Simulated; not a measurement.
# O4Zr2, PBE: a self-consistent calculation at fixed positions

Program: an electronic-structure code (development build), plane waves with its own PAW datasets. The cell is strained, with displaced atoms. It was generated, and needn't be a real material.

## Input

Lengths are in Å, energies in eV and positions fractional. Keys for the starting density, mixing and convergence are left out.

```yaml
crystal:
  lattice:
    - [3.52916472, 0.00027933, -0.00026231]
    - [0.00027933, 3.52901086, -0.00029767]
    - [-0.00037844, -0.00042947, 5.09147589]
  atoms:
    - { symbol: O, position: [0.01817879, 0.51240476, 0.04720815] }
    - { symbol: O, position: [0.98046309, 0.48594901, 0.56149604] }
    - { symbol: O, position: [0.49264093, 0.98714821, 0.46196481] }
    - { symbol: O, position: [0.51078932, 0.98986246, 0.96156555] }
    - { symbol: Zr, position: [0.9833209, 0.98764334, 0.00565179] }
    - { symbol: Zr, position: [0.51458296, 0.50016432, 0.51154915] }
kpoints:
  mp_grid: { grid: [5, 5, 4], shift: [0.5, 0.5, 0.5] }
magnetization:
  spin_polarized: false
scf:
  occupations: { method: fermi_dirac }
  lower_state_search: "off"
hamiltonian:
  pseudopotentials: { kind: paw }
  xc: pbe
basis:
  ecutwfc: 420
```

## Result

- Free energy: -10634.9881 eV per cell, -1772.4980 eV per atom (its zero depends on the PAW datasets)
- Energy extrapolated to zero smearing: -10634.9881 eV per cell
- Valence electrons: 48
- k-points at the start of the run: 50
- Spin: not polarised

Electrons near each atom are the smooth valence density's integral over a sphere (radii in Å: O 0.95, Zr 1.40). The spheres may overlap, only waves up to 11 Å⁻¹ are summed, and the values aren't ionic charges.

| Atom | Electrons |
|---|---|
| O 1 | 6.10 |
| O 2 | 6.12 |
| O 3 | 6.08 |
| O 4 | 6.12 |
| Zr 5 | 12.55 |
| Zr 6 | 12.49 |

Long-wave Fourier components of the smooth valence density, as its integral over the cell times exp(-iG·r), in electrons:

| h k l | d, Å | Re | Im |
|---|---|---|---|
| 0 0 1 | 5.091 | 0.19 | 0.81 |
| 1 0 0 | 3.529 | -0.07 | 1.53 |
| 0 1 0 | 3.529 | 0.00 | 1.23 |
| 1 0 -1 | 2.901 | 12.1 | -0.16 |
| 0 1 -1 | 2.901 | 11.0 | 2.04 |
| 1 0 1 | 2.900 | 11.1 | -0.68 |
| 0 1 1 | 2.900 | 11.7 | 0.08 |
| 0 0 2 | 2.546 | 23.6 | -2.45 |
| 1 1 0 | 2.496 | -6.49 | -0.14 |
| 1 -1 0 | 2.495 | -6.58 | 0.37 |
| 1 1 -1 | 2.241 | -0.61 | 3.06 |
| 1 1 1 | 2.241 | 0.24 | 2.75 |
| 1 -1 1 | 2.241 | -0.02 | 0.89 |
| 1 -1 -1 | 2.241 | -0.09 | 1.20 |

This state isn't known to be the ground state.
